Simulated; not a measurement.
# AsLa, PBE: a self-consistent calculation at fixed positions

Program: an electronic-structure code (development build), plane waves with its own PAW datasets. The cell matches entry 1527913 of the Crystallography Open Database, at 1.015 times its volume per atom.

## Input

Lengths are in Å, energies in eV and positions fractional. Keys for the starting density, mixing and convergence are left out.

```yaml
crystal:
  lattice:
    - [0.0, 3.090622, 3.090622]
    - [3.090622, 0.0, 3.090622]
    - [3.090622, 3.090622, 0.0]
  atoms:
    - { symbol: As, position: [0.0, 0.0, 0.0] }
    - { symbol: La, position: [0.5, 0.5, 0.5] }
kpoints:
  mp_grid: { grid: [5, 5, 5], shift: [0.0, 0.0, 0.0] }
magnetization:
  spin_polarized: false
scf:
  occupations: { method: fermi_dirac }
  lower_state_search: "off"
hamiltonian:
  pseudopotentials: { kind: paw }
  xc: pbe
basis:
  ecutwfc: 420
```

## Result

- Free energy: -11109.3516 eV per cell, -5554.6758 eV per atom (its zero depends on the PAW datasets)
- Energy extrapolated to zero smearing: -11109.3425 eV per cell
- Valence electrons: 26
- k-points at the start of the run: 10
- Spin: not polarised

Electrons near each atom are the smooth valence density's integral over a sphere (radii in Å: As 1.40, La 1.40). The spheres may overlap, only waves up to 11 Å⁻¹ are summed, and the values aren't ionic charges.

| Atom | Electrons |
|---|---|
| As 1 | 14.17 |
| La 2 | 8.17 |

Long-wave Fourier components of the smooth valence density, as its integral over the cell times exp(-iG·r), in electrons:

| h k l | d, Å | Re | Im |
|---|---|---|---|
| 0 0 1 | 3.569 | 6.09 | 0.00 |
| 0 1 0 | 3.569 | 6.09 | 0.00 |
| 1 0 0 | 3.569 | 6.09 | 0.00 |
| 1 1 1 | 3.569 | 6.09 | 0.00 |
| 0 1 1 | 3.091 | 14.5 | 0.00 |
| 1 0 1 | 3.091 | 14.5 | 0.00 |
| 1 1 0 | 3.091 | 14.5 | 0.00 |
| 0 1 -1 | 2.185 | 9.70 | 0.00 |
| 1 0 -1 | 2.185 | 9.70 | 0.00 |
| 1 1 2 | 2.185 | 9.70 | 0.00 |
| 1 2 1 | 2.185 | 9.70 | 0.00 |
| 1 -1 0 | 2.185 | 9.70 | 0.00 |
| 2 1 1 | 2.185 | 9.70 | 0.00 |
| 1 1 -1 | 1.864 | 5.48 | 0.00 |

This state isn't known to be the ground state.
